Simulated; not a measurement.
# O2B2S2, r2SCAN0: a self-consistent calculation at fixed positions

Program: an electronic-structure code (development build), plane waves with its own PAW datasets. The cell is a known structure type with other elements put in, at an estimated volume. It was generated, and needn't be a real material.

## Input

Lengths are in Å, energies in eV and positions fractional. Keys for the starting density, mixing and convergence are left out.

```yaml
crystal:
  lattice:
    - [3.296607, 0.0, 0.0]
    - [0.0, 3.296607, 0.0]
    - [0.0, 0.0, 5.734804]
  atoms:
    - { symbol: O, position: [0.0, 0.5, 0.2] }
    - { symbol: O, position: [0.5, 0.0, 0.8] }
    - { symbol: B, position: [0.0, 0.0, 0.0] }
    - { symbol: B, position: [0.5, 0.5, 0.0] }
    - { symbol: S, position: [0.0, 0.5, 0.638] }
    - { symbol: S, position: [0.5, 0.0, 0.362] }
kpoints:
  mp_grid: { grid: [4, 4, 2], shift: [0, 0, 0] }
magnetization:
  spin_polarized: false
scf:
  occupations: { method: fermi_dirac }
hamiltonian:
  pseudopotentials: { kind: paw }
  xc: r2scan0
basis:
  ecutwfc: 500
```

## Result

The hybrid ran on the mesh above. Its free energy and density were then corrected to a 6×6×3 mesh, by adding the change that an r2SCAN run showed between the two meshes.

- Free energy: -3243.3204 eV per cell, -540.5534 eV per atom (its zero depends on the PAW datasets)
- Valence electrons: 30
- k-points at the start of the run: 12
- Spin: not polarised

Electrons near each atom are the smooth valence density's integral over a sphere (radii in Å: O 0.95, B 1.15, S 1.32). The spheres may overlap, only waves up to 11 Å⁻¹ are summed, and the values aren't ionic charges.

| Atom | Electrons |
|---|---|
| O 1 | 5.49 |
| O 2 | 5.49 |
| B 3 | 2.20 |
| B 4 | 2.20 |
| S 5 | 5.06 |
| S 6 | 5.06 |

Long-wave Fourier components of the smooth valence density, as its integral over the cell times exp(-iG·r), in electrons:

| h k l | d, Å | Re | Im |
|---|---|---|---|
| 0 0 1 | 5.735 | 1.67 | 0.00 |
| 0 0 2 | 2.867 | -5.51 | 0.00 |
| 0 1 1 | 2.858 | 0.00 | 4.39 |
| 0 1 -1 | 2.858 | 0.00 | -4.39 |
| 1 0 1 | 2.858 | 0.00 | -4.39 |
| 1 0 -1 | 2.858 | 0.00 | 4.39 |
| 1 1 0 | 2.331 | -8.82 | 0.00 |
| 1 -1 0 | 2.331 | -8.82 | 0.00 |
| 0 1 2 | 2.163 | 0.00 | 5.92 |
| 0 1 -2 | 2.163 | 0.00 | -5.92 |
| 1 0 2 | 2.163 | 0.00 | -5.92 |
| 1 0 -2 | 2.163 | 0.00 | 5.92 |
| 1 1 1 | 2.159 | 0.16 | 0.00 |
| 1 1 -1 | 2.159 | 0.16 | 0.00 |

This state isn't known to be the ground state.
